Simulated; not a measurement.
# As2LaNi2, PBE0: a self-consistent calculation at fixed positions

Program: an electronic-structure code (development build), plane waves with its own PAW datasets. The cell is a known structure type with other elements put in, at an estimated volume. It was generated, and needn't be a real material.

## Input

Lengths are in Å, energies in eV and positions fractional. Keys for the starting density, mixing and convergence are left out.

```yaml
crystal:
  lattice:
    - [0.0, 4.160135, 0.0]
    - [4.160135, 0.0, 0.0]
    - [2.080068, 2.080068, -5.000053]
  atoms:
    - { symbol: As, position: [0.376, 0.376, 0.248] }
    - { symbol: As, position: [0.624, 0.624, 0.752] }
    - { symbol: La, position: [0.0, 0.0, 0.0] }
    - { symbol: Ni, position: [0.75, 0.25, 0.5] }
    - { symbol: Ni, position: [0.25, 0.75, 0.5] }
kpoints:
  mp_grid: { grid: [3, 3, 3], shift: [0, 0, 0] }
magnetization:
  spin_polarized: false
scf:
  occupations: { method: fermi_dirac, width: 0.0242 }
hamiltonian:
  pseudopotentials: { kind: paw }
  xc: pbe0
basis:
  ecutwfc: 420
```

## Result

The hybrid ran on the mesh above. Its free energy and density were then corrected to a 5×5×4 mesh, by adding the change that a PBE run showed between the two meshes.

- Free energy: -27647.9604 eV per cell, -5529.5921 eV per atom (its zero depends on the PAW datasets)
- Valence electrons: 77
- k-points at the start of the run: 6
- Spin: not polarised

Electrons near each atom are the smooth valence density's integral over a sphere (radii in Å: As 1.40, La 1.40, Ni 1.38). The spheres may overlap, only waves up to 11 Å⁻¹ are summed, and the values aren't ionic charges.

| Atom | Electrons |
|---|---|
| As 1 | 14.40 |
| As 2 | 14.40 |
| La 3 | 8.22 |
| Ni 4 | 17.89 |
| Ni 5 | 17.89 |

Long-wave Fourier components of the smooth valence density, as its integral over the cell times exp(-iG·r), in electrons:

| h k l | d, Å | Re | Im |
|---|---|---|---|
| 0 0 1 | 5.000 | -24.8 | 0.00 |
| 0 1 0 | 3.841 | -10.7 | 0.00 |
| 0 1 1 | 3.841 | -10.7 | 0.00 |
| 1 0 0 | 3.841 | -10.7 | 0.00 |
| 1 0 1 | 3.841 | -10.7 | 0.00 |
| 1 1 1 | 2.942 | -3.62 | 0.00 |
| 1 -1 0 | 2.942 | -3.63 | 0.00 |
| 0 1 2 | 2.601 | 15.5 | 0.00 |
| 0 1 -1 | 2.601 | 15.5 | 0.00 |
| 1 0 2 | 2.601 | 15.5 | 0.00 |
| 1 0 -1 | 2.601 | 15.5 | 0.00 |
| 1 -1 1 | 2.535 | 28.1 | 0.00 |
| 1 -1 -1 | 2.535 | 28.1 | 0.00 |
| 1 1 0 | 2.535 | 28.1 | 0.00 |

This state isn't known to be the ground state.
